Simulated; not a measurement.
# Ru4Pd4Te4, LDA: a self-consistent calculation at fixed positions

Program: an electronic-structure code (development build), plane waves with its own PAW datasets. The cell is a known structure type with other elements put in, at an estimated volume. It was generated, and needn't be a real material.

## Input

Lengths are in Å, energies in eV and positions fractional. Keys for the starting density, mixing and convergence are left out.

```yaml
crystal:
  lattice:
    - [6.94365, 0.0, 0.0]
    - [0.0, 4.394643, 0.0]
    - [0.0, 0.0, 7.531372]
  atoms:
    - { symbol: Ru, position: [0.301, 0.25, 0.41] }
    - { symbol: Ru, position: [0.199, 0.75, 0.91] }
    - { symbol: Ru, position: [0.801, 0.25, 0.09] }
    - { symbol: Ru, position: [0.699, 0.75, 0.59] }
    - { symbol: Pd, position: [0.199, 0.25, 0.09] }
    - { symbol: Pd, position: [0.301, 0.75, 0.59] }
    - { symbol: Pd, position: [0.699, 0.25, 0.41] }
    - { symbol: Pd, position: [0.801, 0.75, 0.91] }
    - { symbol: Te, position: [0.0, 0.25, 0.7] }
    - { symbol: Te, position: [0.5, 0.75, 0.2] }
    - { symbol: Te, position: [0.5, 0.25, 0.8] }
    - { symbol: Te, position: [0.0, 0.75, 0.3] }
kpoints:
  mp_grid: { grid: [3, 4, 3], shift: [0.0, 0.0, 0.0] }
magnetization:
  spin_polarized: false
scf:
  occupations: { method: fermi_dirac, width: 0.0187 }
  lower_state_search: "off"
hamiltonian:
  pseudopotentials: { kind: paw }
  xc: lda
basis:
  ecutwfc: 420
```

## Result

- Free energy: -77713.1360 eV per cell, -6476.0947 eV per atom (its zero depends on the PAW datasets)
- Energy extrapolated to zero smearing: -77713.1262 eV per cell
- Valence electrons: 200
- k-points at the start of the run: 12
- Spin: not polarised

Electrons near each atom are the smooth valence density's integral over a sphere (radii in Å: Ru 1.40, Pd 1.40, Te 1.40). The spheres may overlap, only waves up to 11 Å⁻¹ are summed, and the values aren't ionic charges.

| Atom | Electrons |
|---|---|
| Ru 1 | 15.02 |
| Ru 2 | 15.02 |
| Ru 3 | 15.02 |
| Ru 4 | 15.02 |
| Pd 5 | 17.39 |
| Pd 6 | 17.39 |
| Pd 7 | 17.39 |
| Pd 8 | 17.39 |
| Te 9 | 13.95 |
| Te 10 | 13.95 |
| Te 11 | 13.95 |
| Te 12 | 13.95 |

Long-wave Fourier components of the smooth valence density, as its integral over the cell times exp(-iG·r), in electrons:

| h k l | d, Å | Re | Im |
|---|---|---|---|
| 1 0 1 | 5.105 | 14.5 | 0.00 |
| 1 0 -1 | 5.105 | 14.5 | 0.00 |
| 0 1 1 | 3.796 | -11.5 | 0.00 |
| 0 1 -1 | 3.796 | 11.5 | 0.00 |
| 0 0 2 | 3.766 | 6.82 | 0.00 |
| 2 0 0 | 3.472 | -34.1 | 0.00 |
| 1 1 1 | 3.331 | -6.45 | 0.00 |
| 1 1 -1 | 3.331 | -6.45 | 0.00 |
| 1 -1 1 | 3.331 | 6.45 | 0.00 |
| 1 -1 -1 | 3.331 | 6.45 | 0.00 |
| 1 0 2 | 3.310 | -6.90 | 0.00 |
| 1 0 -2 | 3.310 | 6.90 | 0.00 |
| 2 0 1 | 3.153 | -2.58 | 0.00 |
| 2 0 -1 | 3.153 | 2.58 | 0.00 |

This state isn't known to be the ground state.
